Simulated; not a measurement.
# MgN4Be4, PBEsol: a self-consistent calculation at fixed positions

Program: an electronic-structure code (development build), plane waves with its own PAW datasets. The cell is a crystal's, with a point defect. It was generated, and needn't be a real material.

## Input

Lengths are in Å, energies in eV and positions fractional. Keys for the starting density, mixing and convergence are left out.

```yaml
crystal:
  lattice:
    - [4.610987, 2.646808, 0.061276]
    - [-1.549195, 2.667938, -0.04065]
    - [1.618637, 2.627218, 5.188918]
  atoms:
    - { symbol: Mg, position: [0.497176, 0.53815, 0.021556] }
    - { symbol: "N", position: [0.064915, 0.340137, 0.254762] }
    - { symbol: "N", position: [0.526598, 0.811473, 0.272431] }
    - { symbol: "N", position: [0.456544, 0.14182, 0.73157] }
    - { symbol: "N", position: [0.960711, 0.6361, 0.73629] }
    - { symbol: Be, position: [0.320283, 0.632757, 0.62889] }
    - { symbol: Be, position: [0.846836, 0.202906, 0.61082] }
    - { symbol: Be, position: [0.178304, 0.817786, 0.371829] }
    - { symbol: Be, position: [0.590781, 0.351008, 0.378735] }
kpoints:
  mp_grid: { grid: [4, 6, 4], shift: [0.0, 0.5, 0.5] }
magnetization:
  spin_polarized: false
scf:
  occupations: { method: fermi_dirac }
  lower_state_search: "off"
hamiltonian:
  pseudopotentials: { kind: paw }
  xc: pbesol
total_charge: 1
basis:
  ecutwfc: 420
```

## Result

- Free energy: -3794.6623 eV per cell, -421.6291 eV per atom (its zero depends on the PAW datasets)
- Energy extrapolated to zero smearing: -3794.5698 eV per cell
- Valence electrons: 37
- k-points at the start of the run: 48
- Spin: not polarised

Electrons near each atom are the smooth valence density's integral over a sphere (radii in Å: Mg 1.40, N 1.02, Be 1.31). The spheres may overlap, only waves up to 11 Å⁻¹ are summed, and the values aren't ionic charges.

| Atom | Electrons |
|---|---|
| Mg 1 | 9.54 |
| N 2 | 4.56 |
| N 3 | 5.02 |
| N 4 | 4.69 |
| N 5 | 4.66 |
| Be 6 | 3.02 |
| Be 7 | 2.56 |
| Be 8 | 3.14 |
| Be 9 | 3.14 |

Long-wave Fourier components of the smooth valence density, as its integral over the cell times exp(-iG·r), in electrons:

| h k l | d, Å | Re | Im |
|---|---|---|---|
| 0 0 1 | 5.176 | 3.30 | -1.26 |
| 1 0 1 | 4.774 | -8.51 | 1.99 |
| 1 0 0 | 4.685 | -8.92 | -1.79 |
| 0 1 0 | 2.978 | -7.75 | 2.05 |
| 0 1 1 | 2.935 | -5.84 | 2.69 |
| 1 0 2 | 2.925 | -6.51 | 1.90 |
| 1 0 -1 | 2.864 | -5.48 | -1.43 |
| 1 -1 0 | 2.673 | 2.37 | 2.25 |
| 1 1 1 | 2.663 | -1.63 | -3.27 |
| 2 0 1 | 2.658 | -0.94 | -0.73 |
| 0 0 2 | 2.588 | -4.94 | -1.95 |
| 1 -1 1 | 2.409 | 16.6 | -0.58 |
| 2 0 2 | 2.387 | -0.82 | -1.13 |
| 1 1 0 | 2.379 | -0.65 | -2.05 |

This state isn't known to be the ground state.
